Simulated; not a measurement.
# NaLi2F6, BLYP: a self-consistent calculation at fixed positions

Program: an electronic-structure code (development build), plane waves with its own PAW datasets. The cell is a known structure type with other elements put in, at an estimated volume. It was generated, and needn't be a real material.

## Input

Lengths are in Å, energies in eV and positions fractional. Keys for the starting density, mixing and convergence are left out.

```yaml
crystal:
  lattice:
    - [2.522819, 4.369647, 0.0]
    - [-2.522819, 4.369647, 0.0]
    - [0.0, 0.0, 4.71104]
  atoms:
    - { symbol: Na, position: [0.0, 0.0, 0.0] }
    - { symbol: Li, position: [0.3333, 0.3334, 0.5] }
    - { symbol: Li, position: [0.6667, 0.6666, 0.5] }
    - { symbol: F, position: [0.0, 0.3278, 0.2554] }
    - { symbol: F, position: [0.6722, 0.0, 0.2554] }
    - { symbol: F, position: [0.3278, 0.6722, 0.2554] }
    - { symbol: F, position: [0.6722, 0.3278, 0.7446] }
    - { symbol: F, position: [0.3278, 0.0, 0.7446] }
    - { symbol: F, position: [0.0, 0.6722, 0.7446] }
kpoints:
  mp_grid: { grid: [4, 4, 4], shift: [0.0, 0.0, 0.0] }
magnetization:
  spin_polarized: false
scf:
  occupations: { method: fermi_dirac }
  lower_state_search: "off"
hamiltonian:
  pseudopotentials: { kind: paw }
  xc: blyp
basis:
  ecutwfc: 420
```

## Result

- Free energy: -6762.5777 eV per cell, -751.3975 eV per atom (its zero depends on the PAW datasets)
- Energy extrapolated to zero smearing: -6762.2920 eV per cell
- Valence electrons: 57
- k-points at the start of the run: 24
- Spin: not polarised

Electrons near each atom are the smooth valence density's integral over a sphere (radii in Å: Na 1.40, Li 1.40, F 0.96). The spheres may overlap, only waves up to 11 Å⁻¹ are summed, and the values aren't ionic charges.

| Atom | Electrons |
|---|---|
| Na 1 | 9.16 |
| Li 2 | 3.27 |
| Li 3 | 3.27 |
| F 4 | 6.51 |
| F 5 | 6.51 |
| F 6 | 6.51 |
| F 7 | 6.51 |
| F 8 | 6.51 |
| F 9 | 6.51 |

Long-wave Fourier components of the smooth valence density, as its integral over the cell times exp(-iG·r), in electrons:

| h k l | d, Å | Re | Im |
|---|---|---|---|
| 0 0 1 | 4.711 | 1.94 | 0.00 |
| 0 1 0 | 4.370 | 6.13 | 0.00 |
| 1 0 0 | 4.370 | 6.13 | 0.00 |
| 1 1 0 | 4.370 | 6.13 | 0.00 |
| 0 1 1 | 3.204 | 8.76 | 0.00 |
| 0 1 -1 | 3.204 | 8.76 | 0.00 |
| 1 0 1 | 3.204 | 8.76 | 0.00 |
| 1 0 -1 | 3.204 | 8.76 | 0.00 |
| 1 1 1 | 3.204 | 8.76 | 0.00 |
| 1 1 -1 | 3.204 | 8.76 | 0.00 |
| 1 2 0 | 2.523 | -4.95 | 0.00 |
| 1 -1 0 | 2.523 | -4.95 | 0.00 |
| 2 1 0 | 2.523 | -4.95 | 0.00 |
| 0 0 2 | 2.356 | -18.3 | 0.00 |

This state isn't known to be the ground state.
